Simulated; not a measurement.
# Ni2Te4, r2SCAN: a self-consistent calculation at fixed positions

Program: an electronic-structure code (development build), plane waves with its own PAW datasets. The cell is a known structure type with other elements put in, at an estimated volume. It was generated, and needn't be a real material.

## Input

Lengths are in Å, energies in eV and positions fractional. Keys for the starting density, mixing and convergence are left out.

```yaml
crystal:
  lattice:
    - [5.195976, 0.0, 0.0]
    - [0.0, 6.288688, 0.0]
    - [0.0, 0.0, 3.939378]
  atoms:
    - { symbol: Ni, position: [0.0, 0.0, 0.0] }
    - { symbol: Ni, position: [0.5, 0.5, 0.5] }
    - { symbol: Te, position: [0.2181, 0.3676, 0.0] }
    - { symbol: Te, position: [0.7819, 0.6324, 0.0] }
    - { symbol: Te, position: [0.7181, 0.1324, 0.5] }
    - { symbol: Te, position: [0.2819, 0.8676, 0.5] }
kpoints:
  mp_grid: { grid: [4, 3, 5], shift: [0.5, 0.5, 0.5] }
magnetization:
  spin_polarized: false
scf:
  occupations: { method: gaussian, width: 0.0655 }
  lower_state_search: "off"
hamiltonian:
  pseudopotentials: { kind: paw }
  xc: r2scan
basis:
  ecutwfc: 500
```

## Result

- Free energy: -39670.6671 eV per cell, -6611.7779 eV per atom (its zero depends on the PAW datasets)
- Energy extrapolated to zero smearing: -39670.6636 eV per cell
- Valence electrons: 100
- k-points at the start of the run: 12
- Spin: not polarised

Electrons near each atom are the smooth valence density's integral over a sphere (radii in Å: Ni 1.38, Te 1.40). The spheres may overlap, only waves up to 11 Å⁻¹ are summed, and the values aren't ionic charges.

| Atom | Electrons |
|---|---|
| Ni 1 | 17.84 |
| Ni 2 | 17.84 |
| Te 3 | 14.19 |
| Te 4 | 14.19 |
| Te 5 | 14.19 |
| Te 6 | 14.19 |

Long-wave Fourier components of the smooth valence density, as the integral over the cell of the density times exp(-iG·r), in electrons:

| h k l | d, Å | Re | Im |
|---|---|---|---|
| 1 1 0 | 4.006 | 24.4 | 0.00 |
| 1 -1 0 | 4.006 | 24.4 | 0.00 |
| 0 1 1 | 3.338 | 1.20 | 0.00 |
| 0 1 -1 | 3.338 | 1.20 | 0.00 |
| 0 2 0 | 3.144 | 24.3 | 0.00 |
| 1 0 1 | 3.139 | 35.7 | 0.00 |
| 1 0 -1 | 3.139 | 35.7 | 0.00 |
| 1 1 1 | 2.809 | -25.5 | 0.00 |
| 1 1 -1 | 2.809 | -25.5 | 0.00 |
| 1 -1 1 | 2.809 | 25.5 | 0.00 |
| 1 -1 -1 | 2.809 | 25.5 | 0.00 |
| 1 2 0 | 2.690 | 33.1 | 0.00 |
| 1 -2 0 | 2.690 | -33.1 | 0.00 |
| 2 0 0 | 2.598 | -4.98 | 0.00 |

This state isn't known to be the ground state. Spin polarisation was switched off, and a magnetic state may lie much lower.
